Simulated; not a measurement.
# O8H2In2, PBE: a self-consistent calculation at fixed positions

Program: an electronic-structure code (development build), plane waves with its own PAW datasets. The cell is a known structure type with other elements put in, then strained and with its atoms displaced. It was generated, and needn't be a real material.

## Input

Lengths are in Å, energies in eV and positions fractional. Keys for the starting density, mixing and convergence are left out.

```yaml
crystal:
  lattice:
    - [4.611326, -0.044814, -0.106217]
    - [-0.053581, 5.295262, -0.002374]
    - [-0.235817, -0.000929, 4.937617]
  atoms:
    - { symbol: O, position: [0.238177, 0.111588, 0.595059] }
    - { symbol: O, position: [0.754437, 0.125949, 0.907896] }
    - { symbol: O, position: [0.760524, 0.882205, 0.394046] }
    - { symbol: O, position: [0.239745, 0.868624, 0.098176] }
    - { symbol: O, position: [0.280708, 0.400056, 0.067475] }
    - { symbol: O, position: [0.71757, 0.397103, 0.440473] }
    - { symbol: O, position: [0.72095, 0.605341, 0.934953] }
    - { symbol: O, position: [0.279105, 0.611605, 0.566525] }
    - { symbol: H, position: [0.496666, 0.67633, 0.252389] }
    - { symbol: H, position: [0.506344, 0.329339, 0.752104] }
    - { symbol: In, position: [0.999463, 0.179821, 0.251304] }
    - { symbol: In, position: [0.003808, 0.820503, 0.760785] }
kpoints:
  mp_grid: { grid: [4, 4, 4], shift: [0.0, 0.0, 0.0] }
magnetization:
  spin_polarized: false
scf:
  occupations: { method: fermi_dirac }
  lower_state_search: "off"
hamiltonian:
  pseudopotentials: { kind: paw }
  xc: pbe
basis:
  ecutwfc: 420
```

## Result

- Free energy: -15738.9352 eV per cell, -1311.5779 eV per atom (its zero depends on the PAW datasets)
- Energy extrapolated to zero smearing: -15738.6171 eV per cell
- Valence electrons: 76
- k-points at the start of the run: 36
- Spin: not polarised

Electrons near each atom are the smooth valence density's integral over a sphere (radii in Å: O 0.95, H 0.66, In 1.40). The spheres may overlap, only waves up to 11 Å⁻¹ are summed, and the values aren't ionic charges.

| Atom | Electrons |
|---|---|
| O 1 | 5.50 |
| O 2 | 5.48 |
| O 3 | 5.47 |
| O 4 | 5.51 |
| O 5 | 5.35 |
| O 6 | 5.33 |
| O 7 | 5.37 |
| O 8 | 5.34 |
| H 9 | 0.33 |
| H 10 | 0.32 |
| In 11 | 12.23 |
| In 12 | 12.28 |

Long-wave Fourier components of the smooth valence density, as its integral over the cell times exp(-iG·r), in electrons:

| h k l | d, Å | Re | Im |
|---|---|---|---|
| 0 1 0 | 5.295 | 6.84 | 0.67 |
| 0 0 1 | 4.931 | 0.73 | -0.34 |
| 1 0 0 | 4.600 | 15.5 | -0.20 |
| 0 1 -1 | 3.611 | 11.2 | 0.78 |
| 0 1 1 | 3.606 | -11.6 | 0.44 |
| 1 -1 0 | 3.507 | 10.2 | -0.27 |
| 1 0 -1 | 3.489 | 0.12 | 0.36 |
| 1 1 0 | 3.439 | 12.2 | -0.02 |
| 1 0 1 | 3.251 | 0.62 | 0.18 |
| 1 -1 -1 | 2.932 | -13.8 | 0.45 |
| 1 1 -1 | 2.895 | 12.2 | 0.89 |
| 1 -1 1 | 2.789 | 12.7 | -0.44 |
| 1 1 1 | 2.752 | -11.0 | 1.43 |
| 0 2 0 | 2.647 | -4.32 | -0.12 |

This state isn't known to be the ground state.
